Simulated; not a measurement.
# SbCl4, r2SCAN: a self-consistent calculation at fixed positions

Program: an electronic-structure code (development build), plane waves with its own PAW datasets. The system is an isolated atom, molecule or cluster in a periodic box.

## Input

Lengths are in Å, energies in eV and positions fractional. Keys for the starting density, mixing and convergence are left out.

```yaml
crystal:
  lattice:
    - [12.787066, 0.0, 0.0]
    - [0.0, 12.936621, 0.0]
    - [0.0, 0.0, 13.237547]
  atoms:
    - { symbol: Sb, position: [0.463600225, 0.460436145, 0.492590359] }
    - { symbol: Cl, position: [0.392711337, 0.620111012, 0.490001369] }
    - { symbol: Cl, position: [0.433967714, 0.379888988, 0.37125305] }
    - { symbol: Cl, position: [0.384332093, 0.385978632, 0.62874695] }
    - { symbol: Cl, position: [0.615667907, 0.477042563, 0.531222361] }
kpoints:
  mp_grid: { grid: [1, 1, 1], shift: [0.0, 0.0, 0.0] }
magnetization:
  spin_polarized: false
scf:
  occupations: { method: fermi_dirac }
  lower_state_search: "off"
hamiltonian:
  pseudopotentials: { kind: paw }
  xc: r2scan
total_charge: 1
basis:
  ecutwfc: 500
```

## Result

- Free energy: -10828.5521 eV per cell, -2165.7104 eV per atom (its zero depends on the PAW datasets)
- Energy extrapolated to zero smearing: -10828.5521 eV per cell
- Valence electrons: 42
- k-points at the start of the run: 1
- Spin: not polarised

Electrons near each atom are the smooth valence density's integral over a sphere (radii in Å: Sb 1.40, Cl 1.28). The spheres may overlap, only waves up to 11 Å⁻¹ are summed, and the values aren't ionic charges.

| Atom | Electrons |
|---|---|
| Sb 1 | 14.04 |
| Cl 2 | 6.20 |
| Cl 3 | 6.53 |
| Cl 4 | 6.19 |
| Cl 5 | 6.43 |

Long-wave Fourier components of the smooth valence density, as its integral over the cell times exp(-iG·r), in electrons:

| h k l | d, Å | Re | Im |
|---|---|---|---|
| 0 0 1 | 13.238 | -36.4 | 0.34 |
| 0 1 0 | 12.937 | -34.8 | -8.68 |
| 1 0 0 | 12.787 | -34.8 | -10.0 |
| 0 1 1 | 9.252 | 30.8 | 5.27 |
| 0 1 -1 | 9.252 | 30.3 | 6.30 |
| 1 0 1 | 9.197 | 30.3 | 8.35 |
| 1 0 -1 | 9.197 | 30.2 | 7.04 |
| 1 1 0 | 9.094 | 27.1 | 14.4 |
| 1 -1 0 | 9.094 | 31.0 | -0.73 |
| 1 1 1 | 7.496 | -24.6 | -11.5 |
| 1 1 -1 | 7.496 | -25.5 | -9.38 |
| 1 -1 1 | 7.496 | -26.4 | 0.51 |
| 1 -1 -1 | 7.496 | -26.0 | -0.41 |
| 0 0 2 | 6.619 | 23.7 | -0.46 |

This state isn't known to be the ground state.
